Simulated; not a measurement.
# S2Au3Cs, HSE06: a self-consistent calculation at fixed positions

Program: an electronic-structure code (development build), plane waves with its own PAW datasets. The cell matches entry 1510489 of the Crystallography Open Database, at 1.018 times its volume per atom.

## Input

Lengths are in Å, energies in eV and positions fractional. Keys for the starting density, mixing and convergence are left out.

```yaml
crystal:
  lattice:
    - [6.22811, 0.0, 0.0]
    - [-3.114055, 5.393702, 0.0]
    - [0.0, 0.0, 5.109625]
  atoms:
    - { symbol: S, position: [0.6667, 0.3333, 0.293] }
    - { symbol: S, position: [0.3333, 0.6667, 0.707] }
    - { symbol: Au, position: [0.5, 0.0, 0.0] }
    - { symbol: Au, position: [0.0, 0.5, 0.0] }
    - { symbol: Au, position: [0.5, 0.5, 0.0] }
    - { symbol: Cs, position: [0.0, 0.0, 0.5] }
kpoints:
  mp_grid: { grid: [2, 2, 2], shift: [0, 0, 0] }
magnetization:
  spin_polarized: false
scf:
  occupations: { method: fermi_dirac }
hamiltonian:
  pseudopotentials: { kind: paw }
  xc: hse06
basis:
  ecutwfc: 420
```

## Result

The hybrid ran on the mesh above. Its free energy and density were then corrected to a 4×4×4 mesh, by adding the change that a PBE run showed between the two meshes.

- Free energy: -46940.8233 eV per cell, -7823.4705 eV per atom (its zero depends on the PAW datasets)
- Valence electrons: 78
- k-points at the start of the run: 6
- Spin: not polarised

Electrons near each atom are the smooth valence density's integral over a sphere (radii in Å: S 1.32, Au 1.40, Cs 1.40). The spheres may overlap, only waves up to 11 Å⁻¹ are summed, and the values aren't ionic charges.

| Atom | Electrons |
|---|---|
| S 1 | 5.53 |
| S 2 | 5.53 |
| Au 3 | 17.94 |
| Au 4 | 17.94 |
| Au 5 | 17.94 |
| Cs 6 | 6.69 |

Long-wave Fourier components of the smooth valence density, as the integral over the cell of the density times exp(-iG·r), in electrons:

| h k l | d, Å | Re | Im |
|---|---|---|---|
| 0 1 0 | 5.394 | -14.8 | 0.00 |
| 1 0 0 | 5.394 | -14.8 | 0.00 |
| 1 -1 0 | 5.394 | -14.8 | 0.00 |
| 0 0 1 | 5.110 | 39.3 | 0.00 |
| 0 1 1 | 3.709 | -22.8 | 0.00 |
| 0 1 -1 | 3.709 | -11.2 | 0.00 |
| 1 0 1 | 3.709 | -11.2 | 0.00 |
| 1 0 -1 | 3.709 | -22.8 | 0.00 |
| 1 -1 1 | 3.709 | -22.7 | 0.00 |
| 1 -1 -1 | 3.709 | -11.2 | 0.00 |
| 1 1 0 | 3.114 | -3.46 | 0.00 |
| 1 -2 0 | 3.114 | -3.46 | 0.00 |
| 2 -1 0 | 3.114 | -3.46 | 0.00 |
| 0 2 0 | 2.697 | 32.0 | 0.00 |

This state isn't known to be the ground state.
